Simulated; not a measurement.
# AgFeO2, a composed functional +U: a self-consistent calculation at fixed positions

Program: an electronic-structure code (development build), plane waves with its own PAW datasets. The cell is a crystal's, with a point defect. It was generated, and needn't be a real material.

## Input

Lengths are in Å, energies in eV and positions fractional. Keys for the starting density, mixing and convergence are left out.

```yaml
crystal:
  lattice:
    - [3.096329, 0.028721, 0.031537]
    - [-1.523291, 2.666624, 0.022366]
    - [-1.475571, 0.969081, 6.09319]
  atoms:
    - { symbol: Ag, position: [0.987726, 0.003955, 0.9943] }
    - { symbol: Fe, position: [0.097668, 0.854983, 0.349721] }
    - { symbol: O, position: [0.885301, 0.087576, 0.662816] }
    - { symbol: O, position: [0.488782, 0.528177, 0.492146] }
kpoints:
  mp_grid: { grid: [7, 7, 3], shift: [0.5, 0.5, 0.0] }
magnetization:
  spin_polarized: false
scf:
  occupations: { method: fermi_dirac }
  lower_state_search: "off"
hamiltonian:
  pseudopotentials: { kind: paw }
  xc:
    exchange: { pbe: { weight: 1.0, kappa: 0.617, mu: 0.274 } }
    correlation: pbe
  hubbard:
    projectors: all-electron-ortho-atomic
    sites: [{ species: Fe, l: d, u_eff: 1.97 }]
basis:
  ecutwfc: 420
```

## Result

- Free energy: -13251.1907 eV per cell, -3312.7977 eV per atom (its zero depends on the PAW datasets)
- Energy extrapolated to zero smearing: -13251.1208 eV per cell
- Valence electrons: 47
- k-points at the start of the run: 74
- Spin: not polarised

Electrons near each atom are the smooth valence density's integral over a sphere (radii in Å: Ag 1.40, Fe 1.40, O 0.95). The spheres may overlap, only waves up to 11 Å⁻¹ are summed, and the values aren't ionic charges.

| Atom | Electrons |
|---|---|
| Ag 1 | 18.27 |
| Fe 2 | 16.12 |
| O 3 | 5.41 |
| O 4 | 5.51 |

Eigenvalues of the Hubbard occupation matrices (for one spin):

- Fe 2 3d: 0.39 0.43 0.69 0.90 0.93

Long-wave Fourier components of the smooth valence density, as its integral over the cell times exp(-iG·r), in electrons:

| h k l | d, Å | Re | Im |
|---|---|---|---|
| 0 0 1 | 6.093 | 0.02 | -6.63 |
| 0 0 2 | 3.047 | 11.4 | 8.16 |
| 1 0 0 | 2.685 | 19.2 | -2.91 |
| 0 1 0 | 2.641 | 17.3 | 6.69 |
| 1 -1 -1 | 2.631 | 18.3 | 3.61 |
| 0 1 1 | 2.592 | 18.0 | -6.41 |
| 1 0 -1 | 2.569 | 15.5 | 7.09 |
| 1 -1 0 | 2.556 | 16.3 | -4.62 |
| 1 0 1 | 2.359 | 1.00 | -0.57 |
| 1 -1 -2 | 2.296 | 0.69 | 2.83 |
| 0 1 -1 | 2.283 | 0.59 | -2.60 |
| 0 1 2 | 2.192 | -5.40 | 1.92 |
| 1 -1 1 | 2.154 | -4.62 | 4.37 |
| 1 0 -2 | 2.140 | -4.30 | -3.91 |

This state isn't known to be the ground state.
